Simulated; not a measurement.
# As4Ti4, PBE: a self-consistent calculation at fixed positions

Program: an electronic-structure code (development build), plane waves with its own PAW datasets. The cell is strained, with displaced atoms. It was generated, and needn't be a real material.

## Input

Lengths are in Å, energies in eV and positions fractional. Keys for the starting density, mixing and convergence are left out.

```yaml
crystal:
  lattice:
    - [1.785246, 3.177295, -0.035795]
    - [-1.826402, 3.201056, -0.010462]
    - [-0.08537, -0.089997, 12.23019]
  atoms:
    - { symbol: As, position: [0.995737, 0.992122, 0.996797] }
    - { symbol: As, position: [0.018096, 0.997381, 0.499108] }
    - { symbol: As, position: [0.312661, 0.338415, 0.749768] }
    - { symbol: As, position: [0.654585, 0.659539, 0.250861] }
    - { symbol: Ti, position: [0.361034, 0.308198, 0.128827] }
    - { symbol: Ti, position: [0.657542, 0.660355, 0.62573] }
    - { symbol: Ti, position: [0.325169, 0.342239, 0.381494] }
    - { symbol: Ti, position: [0.684277, 0.668743, 0.870783] }
kpoints:
  mp_grid: { grid: [6, 6, 2], shift: [0.5, 0.5, 0.5] }
magnetization:
  spin_polarized: false
scf:
  occupations: { method: fermi_dirac }
  lower_state_search: "off"
hamiltonian:
  pseudopotentials: { kind: paw }
  xc: pbe
basis:
  ecutwfc: 420
```

## Result

- Free energy: -29430.2471 eV per cell, -3678.7809 eV per atom (its zero depends on the PAW datasets)
- Energy extrapolated to zero smearing: -29430.1530 eV per cell
- Valence electrons: 108
- k-points at the start of the run: 36
- Spin: not polarised

Electrons near each atom are the smooth valence density's integral over a sphere (radii in Å: As 1.40, Ti 1.40). The spheres may overlap, only waves up to 11 Å⁻¹ are summed, and the values aren't ionic charges.

| Atom | Electrons |
|---|---|
| As 1 | 14.33 |
| As 2 | 14.43 |
| As 3 | 14.41 |
| As 4 | 14.36 |
| Ti 5 | 10.93 |
| Ti 6 | 10.98 |
| Ti 7 | 10.98 |
| Ti 8 | 11.00 |

Long-wave Fourier components of the smooth valence density, as its integral over the cell times exp(-iG·r), in electrons:

| h k l | d, Å | Re | Im |
|---|---|---|---|
| 0 0 1 | 12.228 | -0.81 | 0.61 |
| 0 0 2 | 6.114 | -0.36 | 0.77 |
| 0 0 3 | 4.076 | -1.42 | -0.34 |
| 1 1 0 | 3.189 | -4.58 | -1.09 |
| 0 1 0 | 3.160 | -4.88 | 0.23 |
| 1 0 0 | 3.125 | -4.56 | -1.19 |
| 1 1 -1 | 3.097 | -1.10 | 4.42 |
| 1 1 1 | 3.075 | -0.27 | 0.09 |
| 0 1 1 | 3.063 | 0.43 | -0.39 |
| 0 0 4 | 3.057 | 11.6 | 2.18 |
| 0 1 -1 | 3.056 | 2.53 | 0.66 |
| 1 0 -1 | 3.042 | 0.12 | -0.02 |
| 1 0 1 | 3.013 | 0.12 | 5.31 |
| 1 1 -2 | 2.845 | 29.7 | 2.33 |

This state isn't known to be the ground state.
